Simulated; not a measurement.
# YPd2Si, PBE: a self-consistent calculation at fixed positions

Program: an electronic-structure code (development build), plane waves with its own PAW datasets. The cell is a crystal's, with a point defect. It was generated, and needn't be a real material.

## Input

Lengths are in Å, energies in eV and positions fractional. Keys for the starting density, mixing and convergence are left out.

```yaml
crystal:
  lattice:
    - [0.01334, 4.18168, -0.099441]
    - [4.098492, 0.01334, -0.076841]
    - [2.147586, 2.216141, -4.962166]
  atoms:
    - { symbol: "Y", position: [0.03467, 0.068019, 0.043576] }
    - { symbol: Pd, position: [0.757106, 0.3178, 0.482348] }
    - { symbol: Pd, position: [0.187799, 0.73772, 0.565023] }
    - { symbol: Si, position: [0.394764, 0.388517, 0.269382] }
kpoints:
  mp_grid: { grid: [5, 5, 4], shift: [0.0, 0.0, 0.5] }
magnetization:
  spin_polarized: false
scf:
  occupations: { method: fermi_dirac }
  lower_state_search: "off"
hamiltonian:
  pseudopotentials: { kind: paw }
  xc: pbe
basis:
  ecutwfc: 420
```

## Result

- Free energy: -18432.4913 eV per cell, -4608.1228 eV per atom (its zero depends on the PAW datasets)
- Energy extrapolated to zero smearing: -18432.4432 eV per cell
- Valence electrons: 51
- k-points at the start of the run: 50
- Spin: not polarised

Electrons near each atom are the smooth valence density's integral over a sphere (radii in Å: Y 1.40, Pd 1.40, Si 1.40). The spheres may overlap, only waves up to 11 Å⁻¹ are summed, and the values aren't ionic charges.

| Atom | Electrons |
|---|---|
| Y 1 | 8.80 |
| Pd 2 | 17.47 |
| Pd 3 | 17.30 |
| Si 4 | 3.63 |

Long-wave Fourier components of the smooth valence density, as the integral over the cell of the density times exp(-iG·r), in electrons:

| h k l | d, Å | Re | Im |
|---|---|---|---|
| 0 0 1 | 4.867 | -21.7 | -0.30 |
| 1 0 1 | 3.908 | 6.12 | -1.58 |
| 0 1 1 | 3.827 | 3.74 | -2.74 |
| 1 0 0 | 3.774 | 10.7 | -1.44 |
| 0 1 0 | 3.726 | -2.10 | -2.60 |
| 1 1 1 | 2.932 | -18.1 | -1.04 |
| 1 -1 0 | 2.918 | -15.5 | -6.72 |
| 1 0 2 | 2.624 | -2.43 | -2.09 |
| 0 1 2 | 2.591 | 7.78 | -5.76 |
| 1 1 2 | 2.582 | 20.8 | -10.4 |
| 1 -1 1 | 2.510 | 22.5 | 3.03 |
| 1 0 -1 | 2.505 | -4.09 | -2.88 |
| 0 1 -1 | 2.498 | 14.1 | -1.26 |
| 1 -1 -1 | 2.495 | 20.5 | 11.4 |

This state isn't known to be the ground state.
